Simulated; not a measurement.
# Bi2Na6, PBE: a self-consistent calculation at fixed positions

Program: an electronic-structure code (development build), plane waves with its own PAW datasets. The cell is strained, with displaced atoms. It was generated, and needn't be a real material.

## Input

Lengths are in Å, energies in eV and positions fractional. Keys for the starting density, mixing and convergence are left out.

```yaml
crystal:
  lattice:
    - [5.541783, -0.003667, -0.005709]
    - [-2.774067, 4.843349, -0.029207]
    - [-0.010118, -0.06561, 9.853012]
  atoms:
    - { symbol: Bi, position: [0.302417, 0.651223, 0.253333] }
    - { symbol: Bi, position: [0.629465, 0.3459, 0.734912] }
    - { symbol: Na, position: [0.013322, 0.006278, 0.272863] }
    - { symbol: Na, position: [0.028797, 0.030818, 0.707571] }
    - { symbol: Na, position: [0.338433, 0.672475, 0.592862] }
    - { symbol: Na, position: [0.620587, 0.274093, 0.104945] }
    - { symbol: Na, position: [0.312387, 0.615133, 0.925539] }
    - { symbol: Na, position: [0.712708, 0.347991, 0.407354] }
kpoints:
  mp_grid: { grid: [4, 4, 2], shift: [0.0, 0.5, 0.0] }
magnetization:
  spin_polarized: false
scf:
  occupations: { method: fermi_dirac }
  lower_state_search: "off"
hamiltonian:
  pseudopotentials: { kind: paw }
  xc: pbe
basis:
  ecutwfc: 420
```

## Result

- Free energy: -33714.3594 eV per cell, -4214.2949 eV per atom (its zero depends on the PAW datasets)
- Energy extrapolated to zero smearing: -33714.3548 eV per cell
- Valence electrons: 84
- k-points at the start of the run: 16
- Spin: not polarised

Electrons near each atom are the smooth valence density's integral over a sphere (radii in Å: Bi 1.40, Na 1.40). The spheres may overlap, only waves up to 11 Å⁻¹ are summed, and the values aren't ionic charges.

| Atom | Electrons |
|---|---|
| Bi 1 | 12.91 |
| Bi 2 | 12.90 |
| Na 3 | 8.27 |
| Na 4 | 8.28 |
| Na 5 | 8.24 |
| Na 6 | 8.21 |
| Na 7 | 8.20 |
| Na 8 | 8.25 |

Long-wave Fourier components of the smooth valence density, as its integral over the cell times exp(-iG·r), in electrons:

| h k l | d, Å | Re | Im |
|---|---|---|---|
| 0 0 1 | 9.852 | -5.03 | -1.63 |
| 0 0 2 | 4.926 | -24.8 | -4.76 |
| 0 1 0 | 4.841 | -13.1 | -3.88 |
| 1 -1 0 | 4.812 | -9.66 | -0.36 |
| 1 0 0 | 4.807 | -10.9 | -5.47 |
| 0 1 -1 | 4.368 | -6.80 | 0.77 |
| 1 0 -1 | 4.335 | -0.58 | 0.43 |
| 1 -1 1 | 4.332 | 4.46 | 7.66 |
| 0 1 1 | 4.322 | 3.44 | -2.25 |
| 1 -1 -1 | 4.316 | -6.31 | -4.44 |
| 1 0 1 | 4.306 | -7.94 | -6.34 |
| 0 1 -2 | 3.476 | -6.75 | 7.26 |
| 1 0 -2 | 3.455 | -7.81 | -2.74 |
| 1 -1 2 | 3.451 | -13.5 | 3.90 |

This state isn't known to be the ground state.
